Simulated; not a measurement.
# Y5Sb5, r2SCAN: a self-consistent calculation at fixed positions

Program: an electronic-structure code (development build), plane waves with its own PAW datasets. The cell is a slab in vacuum. It was generated, and needn't be a real material.

## Input

Lengths are in Å, energies in eV and positions fractional. Keys for the starting density, mixing and convergence are left out.

```yaml
crystal:
  lattice:
    - [4.424648, 0.0, 0.0]
    - [-0.101117, -4.307369, 0.0]
    - [0.0, 0.0, 29.69238991]
  atoms:
    - { symbol: "Y", position: [0.727128, 0.234804, 0.29035802] }
    - { symbol: "Y", position: [0.179763, 0.700424, 0.39422335] }
    - { symbol: "Y", position: [0.634117, 0.178887, 0.50038492] }
    - { symbol: "Y", position: [0.093657, 0.610984, 0.60715307] }
    - { symbol: "Y", position: [0.542943, 0.102511, 0.71373136] }
    - { symbol: Sb, position: [0.22527, 0.743858, 0.28626864] }
    - { symbol: Sb, position: [0.706214, 0.190419, 0.39518969] }
    - { symbol: Sb, position: [0.158285, 0.680969, 0.50029949] }
    - { symbol: Sb, position: [0.606416, 0.1178, 0.60666041] }
    - { symbol: Sb, position: [0.082442, 0.595998, 0.71287134] }
kpoints:
  mp_grid: { grid: [4, 4, 1], shift: [0.0, 0.5, 0.0] }
magnetization:
  spin_polarized: false
scf:
  occupations: { method: gaussian, width: 0.0237 }
  lower_state_search: "off"
hamiltonian:
  pseudopotentials: { kind: paw }
  xc: r2scan
efield:
  axis: 3
  dipole_correction: true
basis:
  ecutwfc: 500
```

## Result

- Free energy: -51806.4393 eV per cell, -5180.6439 eV per atom (its zero depends on the PAW datasets)
- Energy extrapolated to zero smearing: -51806.4393 eV per cell
- Valence electrons: 130
- k-points at the start of the run: 8
- Spin: not polarised

Electrons near each atom are the smooth valence density's integral over a sphere (radii in Å: Y 1.40, Sb 1.40). The spheres may overlap, only waves up to 11 Å⁻¹ are summed, and the values aren't ionic charges.

| Atom | Electrons |
|---|---|
| Y 1 | 8.74 |
| Y 2 | 8.77 |
| Y 3 | 8.77 |
| Y 4 | 8.77 |
| Y 5 | 8.74 |
| Sb 6 | 13.28 |
| Sb 7 | 13.35 |
| Sb 8 | 13.34 |
| Sb 9 | 13.33 |
| Sb 10 | 13.30 |

Long-wave Fourier components of the smooth valence density, as its integral over the cell times exp(-iG·r), in electrons:

| h k l | d, Å | Re | Im |
|---|---|---|---|
| 0 0 1 | 29.692 | -78.4 | 0.31 |
| 0 0 2 | 14.846 | -7.83 | 0.10 |
| 0 0 3 | 9.898 | 27.3 | -0.52 |
| 0 0 4 | 7.423 | 9.23 | 0.30 |
| 0 0 5 | 5.939 | -19.1 | -0.16 |
| 0 0 6 | 4.949 | -12.6 | 0.65 |
| 1 0 0 | 4.423 | 2.35 | -4.83 |
| 1 0 1 | 4.375 | 0.39 | 0.28 |
| 1 0 -1 | 4.375 | -0.21 | -0.61 |
| 0 1 0 | 4.307 | -0.35 | 3.66 |
| 0 1 1 | 4.263 | 0.37 | -3.01 |
| 0 1 -1 | 4.263 | -3.14 | 3.59 |
| 0 0 7 | 4.242 | 20.3 | -0.69 |
| 1 0 2 | 4.239 | -4.34 | 6.92 |

This state isn't known to be the ground state.
